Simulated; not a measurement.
# O4N4Li4, a composed functional: a self-consistent calculation at fixed positions

Program: an electronic-structure code (development build), plane waves with its own PAW datasets. The cell is a known structure type with other elements put in, then strained and with its atoms displaced. It was generated, and needn't be a real material.

## Input

Lengths are in Å, energies in eV and positions fractional. Keys for the starting density, mixing and convergence are left out.

```yaml
crystal:
  lattice:
    - [4.827277, -0.037993, 0.056391]
    - [-0.038475, 4.861547, 0.016303]
    - [-0.83781, 0.023604, 4.837288]
  atoms:
    - { symbol: O, position: [0.07829, 0.319326, 0.345505] }
    - { symbol: O, position: [0.942676, 0.818256, 0.138298] }
    - { symbol: O, position: [0.915135, 0.674253, 0.66902] }
    - { symbol: O, position: [0.047268, 0.172568, 0.835048] }
    - { symbol: "N", position: [0.419843, 0.754027, 0.462737] }
    - { symbol: "N", position: [0.546536, 0.25463, 0.023953] }
    - { symbol: "N", position: [0.591368, 0.247744, 0.524538] }
    - { symbol: "N", position: [0.432136, 0.744913, 0.982988] }
    - { symbol: Li, position: [0.292206, 0.046087, 0.219308] }
    - { symbol: Li, position: [0.680304, 0.552978, 0.300024] }
    - { symbol: Li, position: [0.697915, 0.954677, 0.767892] }
    - { symbol: Li, position: [0.273421, 0.461636, 0.719473] }
kpoints:
  mp_grid: { grid: [4, 4, 4], shift: [0.0, 0.5, 0.5] }
magnetization:
  spin_polarized: false
scf:
  occupations: { method: methfessel_paxton, width: 0.0428 }
  lower_state_search: "off"
hamiltonian:
  pseudopotentials: { kind: paw }
  xc: { exchange: r2scan, correlation: pbesol }
basis:
  ecutwfc: 500
```

## Result

- Free energy: -4615.7950 eV per cell, -384.6496 eV per atom (its zero depends on the PAW datasets)
- Energy extrapolated to zero smearing: -4615.7947 eV per cell
- Valence electrons: 56
- k-points at the start of the run: 32
- Spin: not polarised

Electrons near each atom are the smooth valence density's integral over a sphere (radii in Å: O 0.95, N 1.02, Li 1.40). The spheres may overlap, only waves up to 11 Å⁻¹ are summed, and the values aren't ionic charges.

| Atom | Electrons |
|---|---|
| O 1 | 5.27 |
| O 2 | 5.25 |
| O 3 | 5.29 |
| O 4 | 5.26 |
| N 5 | 4.26 |
| N 6 | 4.23 |
| N 7 | 4.23 |
| N 8 | 4.24 |
| Li 9 | 4.34 |
| Li 10 | 4.14 |
| Li 11 | 4.32 |
| Li 12 | 3.99 |

Long-wave Fourier components of the smooth valence density, as its integral over the cell times exp(-iG·r), in electrons:

| h k l | d, Å | Re | Im |
|---|---|---|---|
| 0 1 0 | 4.861 | -0.08 | 0.24 |
| 0 0 1 | 4.847 | 0.15 | 0.36 |
| 1 0 0 | 4.766 | 1.67 | 0.00 |
| 1 0 -1 | 3.705 | 2.42 | -2.12 |
| 0 1 1 | 3.444 | 5.79 | 0.95 |
| 1 -1 0 | 3.428 | 3.26 | 0.40 |
| 0 1 -1 | 3.420 | 5.64 | 0.82 |
| 1 1 0 | 3.379 | -2.53 | -0.30 |
| 1 0 1 | 3.156 | -1.54 | 0.90 |
| 1 -1 -1 | 2.971 | 7.98 | -0.67 |
| 1 1 -1 | 2.924 | 7.46 | 1.67 |
| 1 -1 1 | 2.653 | -0.29 | -1.18 |
| 1 1 1 | 2.641 | -1.08 | 0.78 |
| 0 2 0 | 2.430 | -13.3 | -0.68 |

This state isn't known to be the ground state.
